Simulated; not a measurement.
# Er6N8, a composed functional: a self-consistent calculation at fixed positions

Program: an electronic-structure code (development build), plane waves with its own PAW datasets. The cell is a known structure type with other elements put in, at an estimated volume. It was generated, and needn't be a real material.

## Input

Lengths are in Å, energies in eV and positions fractional. Keys for the starting density, mixing and convergence are left out.

```yaml
crystal:
  lattice:
    - [-3.533302, 3.533302, 3.533302]
    - [3.533302, -3.533302, 3.533302]
    - [3.533302, 3.533302, -3.533302]
  atoms:
    - { symbol: Er, position: [0.25, 0.625, 0.375] }
    - { symbol: Er, position: [0.375, 0.25, 0.625] }
    - { symbol: Er, position: [0.75, 0.875, 0.125] }
    - { symbol: Er, position: [0.125, 0.75, 0.875] }
    - { symbol: Er, position: [0.625, 0.375, 0.25] }
    - { symbol: Er, position: [0.875, 0.125, 0.75] }
    - { symbol: "N", position: [0.126, 0.126, 0.126] }
    - { symbol: "N", position: [0.874, 0.5, 0.0] }
    - { symbol: "N", position: [0.5, 0.0, 0.374] }
    - { symbol: "N", position: [0.0, 0.874, 0.5] }
    - { symbol: "N", position: [0.374, 0.5, 0.0] }
    - { symbol: "N", position: [0.626, 0.626, 0.626] }
    - { symbol: "N", position: [0.0, 0.374, 0.5] }
    - { symbol: "N", position: [0.5, 0.0, 0.874] }
kpoints:
  mp_grid: { grid: [4, 4, 4], shift: [0.5, 0.5, 0.5] }
magnetization:
  spin_polarized: false
scf:
  occupations: { method: fermi_dirac }
  lower_state_search: "off"
hamiltonian:
  pseudopotentials: { kind: paw }
  xc:
    exchange: { pbe: { weight: 1.0, kappa: 1.28, mu: 0.2302 } }
    correlation: pbesol
basis:
  ecutwfc: 420
```

## Result

- Free energy: -75839.9247 eV per cell, -5417.1375 eV per atom (its zero depends on the PAW datasets)
- Energy extrapolated to zero smearing: -75838.8281 eV per cell
- Valence electrons: 172
- k-points at the start of the run: 6
- Spin: not polarised

Electrons near each atom are the smooth valence density's integral over a sphere (radii in Å: Er 1.40, N 1.02). The spheres may overlap, only waves up to 11 Å⁻¹ are summed, and the values aren't ionic charges.

| Atom | Electrons |
|---|---|
| Er 1 | 20.26 |
| Er 2 | 20.26 |
| Er 3 | 20.26 |
| Er 4 | 20.26 |
| Er 5 | 20.26 |
| Er 6 | 20.26 |
| N 7 | 4.74 |
| N 8 | 4.74 |
| N 9 | 4.74 |
| N 10 | 4.74 |
| N 11 | 4.74 |
| N 12 | 4.74 |
| N 13 | 4.74 |
| N 14 | 4.74 |

Long-wave Fourier components of the smooth valence density, as its integral over the cell times exp(-iG·r), in electrons:

| h k l | d, Å | Re | Im |
|---|---|---|---|
| 0 1 1 | 2.885 | 21.6 | 33.3 |
| 0 1 -2 | 2.885 | 21.6 | 33.3 |
| 0 2 -1 | 2.885 | -21.6 | 33.3 |
| 1 0 1 | 2.885 | 21.6 | 33.3 |
| 1 0 -2 | 2.885 | -21.6 | -33.3 |
| 1 1 0 | 2.885 | 21.6 | 33.3 |
| 1 1 -2 | 2.885 | -21.6 | -33.3 |
| 1 -2 0 | 2.885 | 21.6 | 33.3 |
| 1 -2 1 | 2.885 | -21.6 | -33.3 |
| 2 0 -1 | 2.885 | 21.6 | -33.3 |
| 2 -1 0 | 2.885 | -21.6 | 33.3 |
| 2 -1 -1 | 2.885 | -21.6 | 33.3 |
| 0 0 2 | 2.498 | -13.9 | 0.00 |
| 0 2 0 | 2.498 | -13.9 | 0.00 |

This state isn't known to be the ground state.
